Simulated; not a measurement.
# Ga2MnCo, PBE: a self-consistent calculation at fixed positions

Program: an electronic-structure code (development build), plane waves with its own PAW datasets. The cell is strained, with displaced atoms. It was generated, and needn't be a real material.

## Input

Lengths are in Å, energies in eV and positions fractional. Keys for the starting density, mixing and convergence are left out.

```yaml
crystal:
  lattice:
    - [-0.062631, 2.961494, 2.939224]
    - [2.853888, 0.079453, 2.79714]
    - [2.883267, 2.848789, 0.050074]
  atoms:
    - { symbol: Ga, position: [0.19089, 0.241494, 0.251178] }
    - { symbol: Ga, position: [0.697589, 0.715509, 0.871457] }
    - { symbol: Mn, position: [0.435042, 0.513762, 0.558101] }
    - { symbol: Co, position: [0.971636, 0.05435, 0.038351] }
kpoints:
  mp_grid: { grid: [5, 6, 6], shift: [0.5, 0.0, 0.5] }
magnetization:
  spin_polarized: false
scf:
  occupations: { method: fermi_dirac }
  lower_state_search: "off"
hamiltonian:
  pseudopotentials: { kind: paw }
  xc: pbe
basis:
  ecutwfc: 420
```

## Result

- Free energy: -16589.5687 eV per cell, -4147.3922 eV per atom (its zero depends on the PAW datasets)
- Energy extrapolated to zero smearing: -16589.4800 eV per cell
- Valence electrons: 58
- k-points at the start of the run: 90
- Spin: not polarised

Electrons near each atom are the smooth valence density's integral over a sphere (radii in Å: Ga 1.40, Mn 1.40, Co 1.39). The spheres may overlap, only waves up to 11 Å⁻¹ are summed, and the values aren't ionic charges.

| Atom | Electrons |
|---|---|
| Ga 1 | 12.93 |
| Ga 2 | 12.82 |
| Mn 3 | 15.08 |
| Co 4 | 17.31 |

Long-wave Fourier components of the smooth valence density, as its integral over the cell times exp(-iG·r), in electrons:

| h k l | d, Å | Re | Im |
|---|---|---|---|
| 1 0 0 | 3.436 | 3.28 | -1.98 |
| 1 1 1 | 3.338 | -4.88 | -5.41 |
| 0 0 1 | 3.259 | 9.05 | -1.86 |
| 0 1 0 | 3.214 | -0.07 | -3.69 |
| 0 1 1 | 2.899 | 3.05 | -7.15 |
| 1 0 1 | 2.860 | 6.16 | 0.24 |
| 1 1 0 | 2.837 | 6.15 | -7.10 |
| 2 1 1 | 2.085 | 29.1 | 6.43 |
| 1 0 -1 | 2.060 | 24.3 | 18.3 |
| 1 -1 0 | 2.046 | 28.9 | 11.5 |
| 1 1 2 | 2.026 | 24.9 | -11.8 |
| 1 2 1 | 1.996 | 27.4 | -4.31 |
| 0 1 -1 | 1.950 | 26.7 | 7.07 |
| 1 -1 -1 | 1.774 | 4.75 | 2.89 |

This state isn't known to be the ground state.
